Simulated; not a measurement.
# Li5O6Re, LDA: a self-consistent calculation at fixed positions

Program: an electronic-structure code (development build), plane waves with its own PAW datasets. The cell matches entry 1535231 of the Crystallography Open Database, at 0.994 times its volume per atom.

## Input

Lengths are in Å, energies in eV and positions fractional. Keys for the starting density, mixing and convergence are left out.

```yaml
crystal:
  lattice:
    - [2.52871522, 4.35673098, 0.0]
    - [2.52871522, -4.35673098, 0.0]
    - [1.73630561, 0.0, -4.70900173]
  atoms:
    - { symbol: Li, position: [0.6686, 0.3314, 0.0] }
    - { symbol: Li, position: [0.3314, 0.6686, 0.0] }
    - { symbol: Li, position: [0.8238, 0.1762, 0.5] }
    - { symbol: Li, position: [0.1762, 0.8238, 0.5] }
    - { symbol: O, position: [0.6184, 0.9228, 0.2361] }
    - { symbol: O, position: [0.0772, 0.3816, 0.7639] }
    - { symbol: O, position: [0.3816, 0.0772, 0.7639] }
    - { symbol: O, position: [0.9228, 0.6184, 0.2361] }
    - { symbol: O, position: [0.7756, 0.7756, 0.7723] }
    - { symbol: O, position: [0.2244, 0.2244, 0.2277] }
    - { symbol: Li, position: [0.5, 0.5, 0.5] }
    - { symbol: Re, position: [0.0, 0.0, 0.0] }
kpoints:
  mp_grid: { grid: [4, 4, 4], shift: [0.0, 0.0, 0.0] }
magnetization:
  spin_polarized: false
scf:
  occupations: { method: cold, width: 0.0348 }
  lower_state_search: "off"
hamiltonian:
  pseudopotentials: { kind: paw }
  xc: lda
basis:
  ecutwfc: 420
```

## Result

- Free energy: -14957.1954 eV per cell, -1246.4329 eV per atom (its zero depends on the PAW datasets)
- Energy extrapolated to zero smearing: -14957.1954 eV per cell
- Valence electrons: 66
- k-points at the start of the run: 24
- Spin: not polarised

Electrons near each atom are the smooth valence density's integral over a sphere (radii in Å: Li 1.40, O 0.95, Re 1.40). The spheres may overlap, only waves up to 11 Å⁻¹ are summed, and the values aren't ionic charges.

| Atom | Electrons |
|---|---|
| Li 1 | 3.61 |
| Li 2 | 3.61 |
| Li 3 | 3.45 |
| Li 4 | 3.45 |
| O 5 | 5.73 |
| O 6 | 5.73 |
| O 7 | 5.73 |
| O 8 | 5.73 |
| O 9 | 5.73 |
| O 10 | 5.73 |
| Li 11 | 3.51 |
| Re 12 | 15.10 |

Long-wave Fourier components of the smooth valence density, as its integral over the cell times exp(-iG·r), in electrons:

| h k l | d, Å | Re | Im |
|---|---|---|---|
| 0 0 1 | 4.709 | 12.2 | 0.00 |
| 1 -1 0 | 4.357 | 11.3 | 0.00 |
| 0 1 0 | 4.167 | 11.2 | 0.00 |
| 1 0 0 | 4.167 | 11.2 | 0.00 |
| 0 1 1 | 3.734 | 9.74 | 0.00 |
| 1 0 1 | 3.734 | 9.74 | 0.00 |
| 1 -1 1 | 3.198 | 7.53 | 0.00 |
| 1 -1 -1 | 3.198 | 7.53 | 0.00 |
| 0 1 -1 | 2.735 | 4.49 | 0.00 |
| 1 0 -1 | 2.735 | 4.49 | 0.00 |
| 1 1 1 | 2.494 | 3.87 | 0.00 |
| 1 -2 0 | 2.477 | 4.00 | 0.00 |
| 2 -1 0 | 2.477 | 4.00 | 0.00 |
| 0 1 2 | 2.383 | 1.38 | 0.00 |

This state isn't known to be the ground state.
